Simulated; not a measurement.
# Ga10Sb6, a composed functional: a self-consistent calculation at fixed positions

Program: an electronic-structure code (development build), plane waves with its own PAW datasets. The cell is a known structure type with other elements put in, at an estimated volume. It was generated, and needn't be a real material.

## Input

Lengths are in Å, energies in eV and positions fractional. Keys for the starting density, mixing and convergence are left out.

```yaml
crystal:
  lattice:
    - [8.361541, 0.0, 0.0]
    - [-4.18077, 7.24131, 0.0]
    - [0.0, 0.0, 6.403149]
  atoms:
    - { symbol: Ga, position: [0.25381, 0.0, 0.25] }
    - { symbol: Ga, position: [0.25381, 0.25381, 0.75] }
    - { symbol: Ga, position: [0.0, 0.25381, 0.25] }
    - { symbol: Ga, position: [0.74619, 0.0, 0.75] }
    - { symbol: Ga, position: [0.74619, 0.74619, 0.25] }
    - { symbol: Ga, position: [0.0, 0.74619, 0.75] }
    - { symbol: Ga, position: [0.3333, 0.6667, 0.0] }
    - { symbol: Ga, position: [0.6666, 0.3333, 0.5] }
    - { symbol: Ga, position: [0.6667, 0.3333, 0.0] }
    - { symbol: Ga, position: [0.3334, 0.6667, 0.5] }
    - { symbol: Sb, position: [0.6104, 0.0, 0.25] }
    - { symbol: Sb, position: [0.6104, 0.6104, 0.75] }
    - { symbol: Sb, position: [0.0, 0.6104, 0.25] }
    - { symbol: Sb, position: [0.3896, 0.0, 0.75] }
    - { symbol: Sb, position: [0.3896, 0.3896, 0.25] }
    - { symbol: Sb, position: [0.0, 0.3896, 0.75] }
kpoints:
  mp_grid: { grid: [3, 3, 3], shift: [0.0, 0.0, 0.5] }
magnetization:
  spin_polarized: false
scf:
  occupations: { method: cold, width: 0.2673 }
  lower_state_search: "off"
hamiltonian:
  pseudopotentials: { kind: paw }
  xc: { exchange: { rpw86: 0.87, pbe: 0.13 }, correlation: vwn5 }
basis:
  ecutwfc: 420
```

## Result

- Free energy: -77962.8715 eV per cell, -4872.6795 eV per atom (its zero depends on the PAW datasets)
- Energy extrapolated to zero smearing: -77962.8563 eV per cell
- Valence electrons: 220
- k-points at the start of the run: 10
- Spin: not polarised

Electrons near each atom are the smooth valence density's integral over a sphere (radii in Å: Ga 1.40, Sb 1.40). The spheres may overlap, only waves up to 11 Å⁻¹ are summed, and the values aren't ionic charges.

| Atom | Electrons |
|---|---|
| Ga 1 | 11.81 |
| Ga 2 | 11.81 |
| Ga 3 | 11.81 |
| Ga 4 | 11.81 |
| Ga 5 | 11.81 |
| Ga 6 | 11.81 |
| Ga 7 | 11.84 |
| Ga 8 | 11.84 |
| Ga 9 | 11.84 |
| Ga 10 | 11.84 |
| Sb 11 | 13.11 |
| Sb 12 | 13.11 |
| Sb 13 | 13.11 |
| Sb 14 | 13.11 |
| Sb 15 | 13.11 |
| Sb 16 | 13.11 |

Long-wave Fourier components of the smooth valence density, as its integral over the cell times exp(-iG·r), in electrons:

| h k l | d, Å | Re | Im |
|---|---|---|---|
| 0 1 0 | 7.241 | -15.6 | 0.00 |
| 1 0 0 | 7.241 | -15.7 | 0.00 |
| 1 -1 0 | 7.241 | -15.7 | 0.00 |
| 1 1 0 | 4.181 | -10.2 | 0.00 |
| 1 -2 0 | 4.181 | -10.2 | 0.00 |
| 2 -1 0 | 4.181 | -10.2 | 0.00 |
| 0 2 0 | 3.621 | -11.9 | 0.00 |
| 2 0 0 | 3.621 | -11.9 | 0.00 |
| 2 -2 0 | 3.621 | -11.9 | 0.00 |
| 1 1 1 | 3.501 | 5.15 | 0.00 |
| 1 1 -1 | 3.501 | -5.15 | 0.00 |
| 1 -2 1 | 3.501 | 5.15 | 0.00 |
| 1 -2 -1 | 3.501 | -5.15 | 0.00 |
| 2 -1 1 | 3.501 | -5.15 | 0.00 |

This state isn't known to be the ground state.
